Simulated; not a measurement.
# Tl2Ta2S4, PBEsol: a self-consistent calculation at fixed positions

Program: an electronic-structure code (development build), plane waves with its own PAW datasets. The cell is a known structure type with other elements put in, at an estimated volume, with no exact symmetry. It was generated, and needn't be a real material.

## Input

Lengths are in Å, energies in eV and positions fractional. Keys for the starting density, mixing and convergence are left out.

```yaml
crystal:
  lattice:
    - [0.00247763, -0.00239654, 6.2247721]
    - [3.90839745, -3.90537425, 3.1154448]
    - [3.90606298, 3.9055174, -3.1123355]
  atoms:
    - { symbol: Tl, position: [0.25592, 0.996272, 0.006963] }
    - { symbol: Tl, position: [0.749134, 0.000686, 0.993618] }
    - { symbol: Ta, position: [0.757299, 0.495916, 0.501431] }
    - { symbol: Ta, position: [0.253266, 0.500153, 0.49794] }
    - { symbol: S, position: [0.661808, 0.499802, 0.825184] }
    - { symbol: S, position: [0.154114, 0.181296, 0.502321] }
    - { symbol: S, position: [0.343127, 0.497824, 0.181993] }
    - { symbol: S, position: [0.858276, 0.80799, 0.508032] }
kpoints:
  mp_grid: { grid: [4, 3, 3], shift: [0.0, 0.0, 0.0] }
magnetization:
  spin_polarized: false
scf:
  occupations: { method: fermi_dirac }
  lower_state_search: "off"
hamiltonian:
  pseudopotentials: { kind: paw }
  xc: pbesol
basis:
  ecutwfc: 420
```

## Result

- Free energy: -45747.9704 eV per cell, -5718.4963 eV per atom (its zero depends on the PAW datasets)
- Energy extrapolated to zero smearing: -45747.8706 eV per cell
- Valence electrons: 76
- k-points at the start of the run: 19
- Spin: not polarised

Electrons near each atom are the smooth valence density's integral over a sphere (radii in Å: Tl 1.40, Ta 1.40, S 1.32). The spheres may overlap, only waves up to 11 Å⁻¹ are summed, and the values aren't ionic charges.

| Atom | Electrons |
|---|---|
| Tl 1 | 11.19 |
| Tl 2 | 11.19 |
| Ta 3 | 11.48 |
| Ta 4 | 11.49 |
| S 5 | 5.43 |
| S 6 | 5.49 |
| S 7 | 5.48 |
| S 8 | 5.53 |

Long-wave Fourier components of the smooth valence density, as its integral over the cell times exp(-iG·r), in electrons:

| h k l | d, Å | Re | Im |
|---|---|---|---|
| 0 0 1 | 5.524 | -5.08 | 0.14 |
| 0 1 0 | 5.523 | -5.53 | 0.00 |
| 1 1 0 | 4.871 | 0.11 | -0.01 |
| 1 1 -1 | 4.869 | 0.39 | 0.06 |
| 1 0 -1 | 4.867 | -0.16 | 0.06 |
| 1 0 0 | 4.866 | 0.34 | -0.13 |
| 0 1 1 | 3.907 | 28.0 | 0.41 |
| 0 1 -1 | 3.904 | 28.3 | 0.11 |
| 2 1 -1 | 3.112 | -16.8 | 1.01 |
| 1 2 0 | 3.048 | -8.35 | -0.16 |
| 1 1 1 | 3.047 | 7.49 | -0.28 |
| 1 2 -1 | 3.047 | 9.25 | 0.38 |
| 1 0 -2 | 3.046 | 9.23 | 0.24 |
| 1 1 -2 | 3.046 | -6.92 | -0.38 |

This state isn't known to be the ground state.
